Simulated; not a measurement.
# Bi2YIO4, a composed functional: a self-consistent calculation at fixed positions

Program: an electronic-structure code (development build), plane waves with its own PAW datasets. The cell is strained, with displaced atoms. It was generated, and needn't be a real material.

## Input

Lengths are in Å, energies in eV and positions fractional. Keys for the starting density, mixing and convergence are left out.

```yaml
crystal:
  lattice:
    - [3.823888, -0.004434, 0.004172]
    - [-0.004434, 3.803995, -0.005359]
    - [0.010224, -0.013132, 9.281948]
  atoms:
    - { symbol: Bi, position: [0.47148, 0.445279, 0.756579] }
    - { symbol: Bi, position: [0.520563, 0.476249, 0.246884] }
    - { symbol: "Y", position: [0.048706, 0.050581, 0.042642] }
    - { symbol: I, position: [0.986858, 0.922192, 0.48553] }
    - { symbol: O, position: [0.502383, 0.970381, 0.86003] }
    - { symbol: O, position: [0.04374, 0.50249, 0.846558] }
    - { symbol: O, position: [0.524541, 0.966582, 0.124894] }
    - { symbol: O, position: [0.961879, 0.556656, 0.160547] }
kpoints:
  mp_grid: { grid: [5, 5, 2], shift: [0.5, 0.0, 0.0] }
magnetization:
  spin_polarized: false
scf:
  occupations: { method: fermi_dirac }
  lower_state_search: "off"
hamiltonian:
  pseudopotentials: { kind: paw }
  xc: { exchange: rpbe, correlation: pbe }
basis:
  ecutwfc: 420
```

## Result

- Free energy: -38478.2882 eV per cell, -4809.7860 eV per atom (its zero depends on the PAW datasets)
- Energy extrapolated to zero smearing: -38478.2880 eV per cell
- Valence electrons: 82
- k-points at the start of the run: 26
- Spin: not polarised

Electrons near each atom are the smooth valence density's integral over a sphere (radii in Å: Bi 1.40, Y 1.40, I 1.40, O 0.95). The spheres may overlap, only waves up to 11 Å⁻¹ are summed, and the values aren't ionic charges.

| Atom | Electrons |
|---|---|
| Bi 1 | 13.28 |
| Bi 2 | 13.15 |
| Y 3 | 9.31 |
| I 4 | 15.15 |
| O 5 | 5.75 |
| O 6 | 5.84 |
| O 7 | 5.87 |
| O 8 | 5.93 |

Long-wave Fourier components of the smooth valence density, as the integral over the cell of the density times exp(-iG·r), in electrons:

| h k l | d, Å | Re | Im |
|---|---|---|---|
| 0 0 1 | 9.282 | 8.79 | -3.73 |
| 0 0 2 | 4.641 | -7.34 | -0.74 |
| 1 0 0 | 3.824 | -0.96 | -0.80 |
| 0 1 0 | 3.804 | -1.47 | 2.76 |
| 1 0 1 | 3.538 | -2.58 | -5.48 |
| 1 0 -1 | 3.533 | -12.2 | 0.72 |
| 0 1 -1 | 3.523 | -6.60 | -3.21 |
| 0 1 1 | 3.516 | -0.42 | -6.99 |
| 0 0 3 | 3.094 | -24.0 | -7.20 |
| 1 0 2 | 2.954 | 28.8 | -1.03 |
| 1 0 -2 | 2.948 | 24.7 | 0.62 |
| 0 1 -2 | 2.946 | 30.5 | 7.71 |
| 0 1 2 | 2.938 | 30.3 | 4.49 |
| 1 -1 0 | 2.700 | 11.0 | -5.59 |

This state isn't known to be the ground state.
